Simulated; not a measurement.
# ZnSO6La2, a composed functional: a self-consistent calculation at fixed positions

Program: an electronic-structure code (development build), plane waves with its own PAW datasets. The cell is a known structure type with other elements put in, at an estimated volume, with no exact symmetry. It was generated, and needn't be a real material.

## Input

Lengths are in Å, energies in eV and positions fractional. Keys for the starting density, mixing and convergence are left out.

```yaml
crystal:
  lattice:
    - [-0.02192737, 4.1909406, 4.11670239]
    - [4.16197917, -0.00322166, 4.09799668]
    - [4.14768674, 4.15794245, 0.01106975]
  atoms:
    - { symbol: Zn, position: [0.506392, 0.486496, 0.50209] }
    - { symbol: S, position: [0.0031, 0.994964, 0.001803] }
    - { symbol: O, position: [0.729126, 0.271378, 0.27539] }
    - { symbol: O, position: [0.277155, 0.736447, 0.27153] }
    - { symbol: O, position: [0.275574, 0.727645, 0.723619] }
    - { symbol: O, position: [0.727719, 0.283154, 0.723382] }
    - { symbol: O, position: [0.268289, 0.284783, 0.724706] }
    - { symbol: O, position: [0.725718, 0.71413, 0.285971] }
    - { symbol: La, position: [0.249595, 0.241838, 0.254588] }
    - { symbol: La, position: [0.732064, 0.741383, 0.758374] }
kpoints:
  mp_grid: { grid: [4, 4, 4], shift: [0.5, 0.0, 0.5] }
magnetization:
  spin_polarized: false
scf:
  occupations: { method: fermi_dirac, width: 0.0259 }
  lower_state_search: "off"
hamiltonian:
  pseudopotentials: { kind: paw }
  xc: { exchange: r2scan, correlation: pbesol }
basis:
  ecutwfc: 500
```

## Result

- Free energy: -20209.0832 eV per cell, -2020.9083 eV per atom (its zero depends on the PAW datasets)
- Energy extrapolated to zero smearing: -20209.0816 eV per cell
- Valence electrons: 76
- k-points at the start of the run: 32
- Spin: not polarised

Electrons near each atom are the smooth valence density's integral over a sphere (radii in Å: Zn 1.40, S 1.32, O 0.95, La 1.40). The spheres may overlap, only waves up to 11 Å⁻¹ are summed, and the values aren't ionic charges.

| Atom | Electrons |
|---|---|
| Zn 1 | 13.31 |
| S 2 | 4.79 |
| O 3 | 5.62 |
| O 4 | 5.59 |
| O 5 | 5.59 |
| O 6 | 5.62 |
| O 7 | 5.63 |
| O 8 | 5.62 |
| La 9 | 7.87 |
| La 10 | 7.88 |

Long-wave Fourier components of the smooth valence density, as its integral over the cell times exp(-iG·r), in electrons:

| h k l | d, Å | Re | Im |
|---|---|---|---|
| 1 0 0 | 4.817 | -11.5 | 0.32 |
| 0 1 0 | 4.788 | -11.5 | -0.65 |
| 1 1 1 | 4.784 | -10.5 | -0.13 |
| 0 0 1 | 4.767 | -11.3 | 0.12 |
| 1 0 1 | 4.176 | 12.3 | -1.12 |
| 0 1 1 | 4.166 | 12.2 | -0.25 |
| 1 1 0 | 4.102 | 12.5 | -2.01 |
| 1 -1 0 | 2.962 | 9.89 | -1.23 |
| 2 1 1 | 2.937 | 9.86 | 1.25 |
| 1 1 2 | 2.937 | 9.95 | 0.40 |
| 1 0 -1 | 2.925 | 9.88 | -0.06 |
| 1 2 1 | 2.920 | 9.85 | 1.00 |
| 0 1 -1 | 2.916 | 10.1 | 1.98 |
| 2 0 1 | 2.525 | -3.36 | 0.65 |

This state isn't known to be the ground state.
